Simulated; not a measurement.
# AlPO4, a composed functional: a self-consistent calculation at fixed positions

Program: an electronic-structure code (development build), plane waves with its own PAW datasets. The cell is strained, with displaced atoms. It was generated, and needn't be a real material.

## Input

Lengths are in Å, energies in eV and positions fractional. Keys for the starting density, mixing and convergence are left out.

```yaml
crystal:
  lattice:
    - [-2.456588, 2.54733, 3.373555]
    - [2.400833, -2.480341, 3.283357]
    - [2.432394, 2.456147, -3.324329]
  atoms:
    - { symbol: Al, position: [0.01509, 0.027321, 0.995792] }
    - { symbol: P, position: [0.238179, 0.72733, 0.473972] }
    - { symbol: O, position: [0.322156, 0.378443, 0.44359] }
    - { symbol: O, position: [0.642861, 0.114335, 0.999738] }
    - { symbol: O, position: [0.898582, 0.854726, 0.526237] }
    - { symbol: O, position: [0.150587, 0.604087, 0.047449] }
kpoints:
  mp_grid: { grid: [3, 3, 3], shift: [0, 0, 0] }
magnetization:
  spin_polarized: false
scf:
  occupations: { method: fermi_dirac, width: 0.0167 }
hamiltonian:
  pseudopotentials: { kind: paw }
  xc:
    exchange: pbe
    correlation: pbe
    exx: { coeff: 0.498, omega: 0.199 }
basis:
  ecutwfc: 420
```

## Result

The hybrid ran on the mesh above. Its free energy and density were then corrected to a 5×5×5 mesh, by adding the change that a PBE run showed between the two meshes.

- Free energy: -3562.4902 eV per cell, -593.7484 eV per atom (its zero depends on the PAW datasets)
- Valence electrons: 32
- k-points at the start of the run: 14
- Spin: not polarised

Electrons near each atom are the smooth valence density's integral over a sphere (radii in Å: Al 1.40, P 1.39, O 0.95). The spheres may overlap, only waves up to 11 Å⁻¹ are summed, and the values aren't ionic charges.

| Atom | Electrons |
|---|---|
| Al 1 | 3.61 |
| P 2 | 6.03 |
| O 3 | 5.87 |
| O 4 | 5.57 |
| O 5 | 5.70 |
| O 6 | 5.74 |

Long-wave Fourier components of the smooth valence density, as its integral over the cell times exp(-iG·r), in electrons:

| h k l | d, Å | Re | Im |
|---|---|---|---|
| 1 0 0 | 4.037 | 2.71 | -4.10 |
| 0 1 -1 | 3.961 | 2.11 | -6.60 |
| 1 0 -1 | 3.942 | 2.08 | 2.95 |
| 0 1 0 | 3.880 | -0.33 | 2.23 |
| 1 -1 0 | 3.493 | -1.36 | 2.89 |
| 0 0 1 | 3.459 | -1.03 | -2.62 |
| 1 1 -1 | 3.328 | -1.80 | -0.45 |
| 1 -1 1 | 2.501 | -12.5 | 2.13 |
| 2 0 -1 | 2.441 | 0.71 | -15.1 |
| 1 -1 -1 | 2.416 | -14.3 | 0.91 |
| 1 1 0 | 2.400 | 0.06 | 15.0 |
| 1 1 -2 | 2.396 | -0.69 | 13.7 |
| 0 2 -1 | 2.379 | 3.37 | -13.7 |
| 2 -1 0 | 2.131 | 3.34 | -1.54 |

This state isn't known to be the ground state.
